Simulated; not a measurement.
# Cs2Te2Au2, PBE: a self-consistent calculation at fixed positions

Program: an electronic-structure code (development build), plane waves with its own PAW datasets. The cell is a known structure type with other elements put in, then strained and with its atoms displaced. It was generated, and needn't be a real material.

## Input

Lengths are in Å, energies in eV and positions fractional. Keys for the starting density, mixing and convergence are left out.

```yaml
crystal:
  lattice:
    - [4.775306, -0.036918, -0.030462]
    - [-2.419625, 4.103075, -0.006519]
    - [-0.067521, -0.055668, 10.444311]
  atoms:
    - { symbol: Cs, position: [0.053602, 0.051309, 0.00133] }
    - { symbol: Cs, position: [0.099801, 0.049933, 0.506022] }
    - { symbol: Te, position: [0.303876, 0.630135, 0.738228] }
    - { symbol: Te, position: [0.731201, 0.371531, 0.238573] }
    - { symbol: Au, position: [0.378299, 0.663816, 0.255128] }
    - { symbol: Au, position: [0.59882, 0.337755, 0.779404] }
kpoints:
  mp_grid: { grid: [5, 5, 2], shift: [0.5, 0.5, 0.0] }
magnetization:
  spin_polarized: false
scf:
  occupations: { method: fermi_dirac }
  lower_state_search: "off"
hamiltonian:
  pseudopotentials: { kind: paw }
  xc: pbe
basis:
  ecutwfc: 420
```

## Result

- Free energy: -51603.3454 eV per cell, -8600.5576 eV per atom (its zero depends on the PAW datasets)
- Energy extrapolated to zero smearing: -51603.3433 eV per cell
- Valence electrons: 88
- k-points at the start of the run: 26
- Spin: not polarised

Electrons near each atom are the smooth valence density's integral over a sphere (radii in Å: Cs 1.40, Te 1.40, Au 1.40). The spheres may overlap, only waves up to 11 Å⁻¹ are summed, and the values aren't ionic charges.

| Atom | Electrons |
|---|---|
| Cs 1 | 6.72 |
| Cs 2 | 6.72 |
| Te 3 | 14.23 |
| Te 4 | 14.17 |
| Au 5 | 17.85 |
| Au 6 | 17.90 |

Long-wave Fourier components of the smooth valence density, as the integral over the cell of the density times exp(-iG·r), in electrons:

| h k l | d, Å | Re | Im |
|---|---|---|---|
| 0 0 1 | 10.443 | 2.74 | -0.07 |
| 0 0 2 | 5.222 | -45.1 | 2.47 |
| 1 -1 0 | 4.150 | -7.69 | -0.53 |
| 1 0 0 | 4.094 | -19.1 | -5.47 |
| 0 1 0 | 4.084 | -22.1 | -2.84 |
| 1 -1 -1 | 3.865 | -8.70 | -7.37 |
| 1 -1 1 | 3.849 | 8.74 | 1.16 |
| 1 0 -1 | 3.833 | -5.24 | 7.98 |
| 0 1 -1 | 3.818 | -8.44 | -4.03 |
| 1 0 1 | 3.791 | 3.24 | 1.13 |
| 0 1 1 | 3.790 | 6.22 | -3.58 |
| 0 0 3 | 3.481 | -5.55 | 2.23 |
| 1 -1 -2 | 3.258 | 17.4 | -3.65 |
| 1 0 -2 | 3.248 | 31.3 | 2.05 |

This state isn't known to be the ground state.
